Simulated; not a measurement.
# Cd2YMg4Tl4, RPBE: a self-consistent calculation at fixed positions

Program: an electronic-structure code (development build), plane waves with its own PAW datasets. The cell is a stack of two films. It was generated, and needn't be a real material.

## Input

Lengths are in Å, energies in eV and positions fractional. Keys for the starting density, mixing and convergence are left out.

```yaml
crystal:
  lattice:
    - [4.982206, 0.003623, -0.009805]
    - [-0.00258, -3.520281, 0.01159]
    - [-0.030006, -0.049817, 15.509749]
  atoms:
    - { symbol: Cd, position: [0.687492, 0.889564, 0.041179] }
    - { symbol: Cd, position: [0.676002, 0.898273, 0.224219] }
    - { symbol: "Y", position: [0.19565, 0.329858, 0.12276] }
    - { symbol: Mg, position: [0.830355, 0.832202, 0.384684] }
    - { symbol: Mg, position: [0.347644, 0.857308, 0.562622] }
    - { symbol: Mg, position: [0.850161, 0.861257, 0.740511] }
    - { symbol: Mg, position: [0.334692, 0.82593, 0.917336] }
    - { symbol: Tl, position: [0.32683, 0.313137, 0.39672] }
    - { symbol: Tl, position: [0.808044, 0.340705, 0.561381] }
    - { symbol: Tl, position: [0.305042, 0.31235, 0.730045] }
    - { symbol: Tl, position: [0.826431, 0.335768, 0.910379] }
kpoints:
  mp_grid: { grid: [4, 5, 2], shift: [0.0, 0.5, 0.5] }
magnetization:
  spin_polarized: false
scf:
  occupations: { method: fermi_dirac, width: 0.0522 }
  lower_state_search: "off"
hamiltonian:
  pseudopotentials: { kind: paw }
  xc: rpbe
basis:
  ecutwfc: 420
```

## Result

- Free energy: -73922.7600 eV per cell, -6720.2509 eV per atom (its zero depends on the PAW datasets)
- Energy extrapolated to zero smearing: -73922.7408 eV per cell
- Valence electrons: 143
- k-points at the start of the run: 20
- Spin: not polarised

Electrons near each atom are the smooth valence density's integral over a sphere (radii in Å: Cd 1.40, Y 1.40, Mg 1.40, Tl 1.40). The spheres may overlap, only waves up to 11 Å⁻¹ are summed, and the values aren't ionic charges.

| Atom | Electrons |
|---|---|
| Cd 1 | 18.95 |
| Cd 2 | 18.76 |
| Y 3 | 8.76 |
| Mg 4 | 8.89 |
| Mg 5 | 8.87 |
| Mg 6 | 8.84 |
| Mg 7 | 8.90 |
| Tl 8 | 11.33 |
| Tl 9 | 11.36 |
| Tl 10 | 11.37 |
| Tl 11 | 11.45 |

Long-wave Fourier components of the smooth valence density, as its integral over the cell times exp(-iG·r), in electrons:

| h k l | d, Å | Re | Im |
|---|---|---|---|
| 0 0 1 | 15.509 | 8.63 | -3.49 |
| 0 0 2 | 7.755 | 7.21 | -4.44 |
| 0 0 3 | 5.170 | 4.28 | -1.34 |
| 1 0 0 | 4.982 | -11.4 | 23.4 |
| 1 0 -1 | 4.749 | -17.3 | 4.57 |
| 1 0 1 | 4.738 | 10.3 | 22.1 |
| 1 0 -2 | 4.199 | -6.64 | -3.09 |
| 1 0 2 | 4.184 | 2.59 | 5.37 |
| 0 0 4 | 3.877 | 4.80 | 5.06 |
| 1 0 -3 | 3.594 | 9.02 | 11.5 |
| 1 0 3 | 3.580 | -12.8 | -1.00 |
| 0 1 0 | 3.520 | 22.5 | 9.37 |
| 0 1 1 | 3.438 | 19.2 | -2.51 |
| 0 1 -1 | 3.428 | 0.22 | 20.7 |

This state isn't known to be the ground state.
